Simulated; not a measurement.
# CuFe2P2O8, a composed functional: a self-consistent calculation at fixed positions

Program: an electronic-structure code (development build), plane waves with its own PAW datasets. The cell is a known structure type with other elements put in, then strained and with its atoms displaced. It was generated, and needn't be a real material.

## Input

Lengths are in Å, energies in eV and positions fractional. Keys for the starting density, mixing and convergence are left out.

```yaml
crystal:
  lattice:
    - [4.507757, -0.066587, 0.136843]
    - [1.726781, 4.980604, 0.063008]
    - [0.563879, 1.708203, 6.041505]
  atoms:
    - { symbol: Cu, position: [0.999764, 0.991243, 0.00235] }
    - { symbol: Fe, position: [0.335855, 0.250975, 0.303103] }
    - { symbol: Fe, position: [0.681317, 0.7027, 0.695709] }
    - { symbol: P, position: [0.376678, 0.306368, 0.76069] }
    - { symbol: P, position: [0.614754, 0.696819, 0.221956] }
    - { symbol: O, position: [0.784727, 0.413137, 0.31914] }
    - { symbol: O, position: [0.164251, 0.623534, 0.683139] }
    - { symbol: O, position: [0.342107, 0.694702, 0.13557] }
    - { symbol: O, position: [0.719384, 0.309064, 0.808661] }
    - { symbol: O, position: [0.231625, 0.213933, 0.991831] }
    - { symbol: O, position: [0.752876, 0.76687, 0.016355] }
    - { symbol: O, position: [0.408175, 0.111701, 0.649365] }
    - { symbol: O, position: [0.651719, 0.871019, 0.346562] }
kpoints:
  mp_grid: { grid: [4, 4, 3], shift: [0.0, 0.5, 0.5] }
magnetization:
  spin_polarized: false
scf:
  occupations: { method: fermi_dirac }
  lower_state_search: "off"
hamiltonian:
  pseudopotentials: { kind: paw }
  xc: { exchange: r2scan, correlation: pbe }
basis:
  ecutwfc: 500
```

## Result

- Free energy: -21662.1500 eV per cell, -1666.3192 eV per atom (its zero depends on the PAW datasets)
- Energy extrapolated to zero smearing: -21662.0849 eV per cell
- Valence electrons: 109
- k-points at the start of the run: 24
- Spin: not polarised

Electrons near each atom are the smooth valence density's integral over a sphere (radii in Å: Cu 1.40, Fe 1.40, P 1.39, O 0.95). The spheres may overlap, only waves up to 11 Å⁻¹ are summed, and the values aren't ionic charges.

| Atom | Electrons |
|---|---|
| Cu 1 | 19.68 |
| Fe 2 | 15.21 |
| Fe 3 | 15.52 |
| P 4 | 10.17 |
| P 5 | 12.91 |
| O 6 | 6.05 |
| O 7 | 5.84 |
| O 8 | 6.15 |
| O 9 | 5.93 |
| O 10 | 6.05 |
| O 11 | 6.24 |
| O 12 | 6.16 |
| O 13 | 6.10 |

Long-wave Fourier components of the smooth valence density, as its integral over the cell times exp(-iG·r), in electrons:

| h k l | d, Å | Re | Im |
|---|---|---|---|
| 0 0 1 | 6.018 | 14.6 | 0.38 |
| 0 1 0 | 4.810 | 7.84 | 1.98 |
| 0 1 1 | 4.397 | 6.19 | -0.95 |
| 1 0 0 | 4.281 | -6.59 | 3.56 |
| 1 1 0 | 3.803 | -13.4 | -2.73 |
| 1 1 1 | 3.632 | 23.1 | 0.30 |
| 1 0 1 | 3.528 | 9.10 | 0.43 |
| 1 0 -1 | 3.450 | 30.4 | -4.56 |
| 0 1 -1 | 3.335 | 25.3 | 5.15 |
| 0 0 2 | 3.009 | -9.98 | -2.85 |
| 0 1 2 | 2.943 | 44.2 | 4.25 |
| 1 1 -1 | 2.915 | 17.6 | -2.95 |
| 1 -1 0 | 2.813 | 31.4 | -5.76 |
| 1 -1 -1 | 2.704 | 13.9 | 6.11 |

This state isn't known to be the ground state.
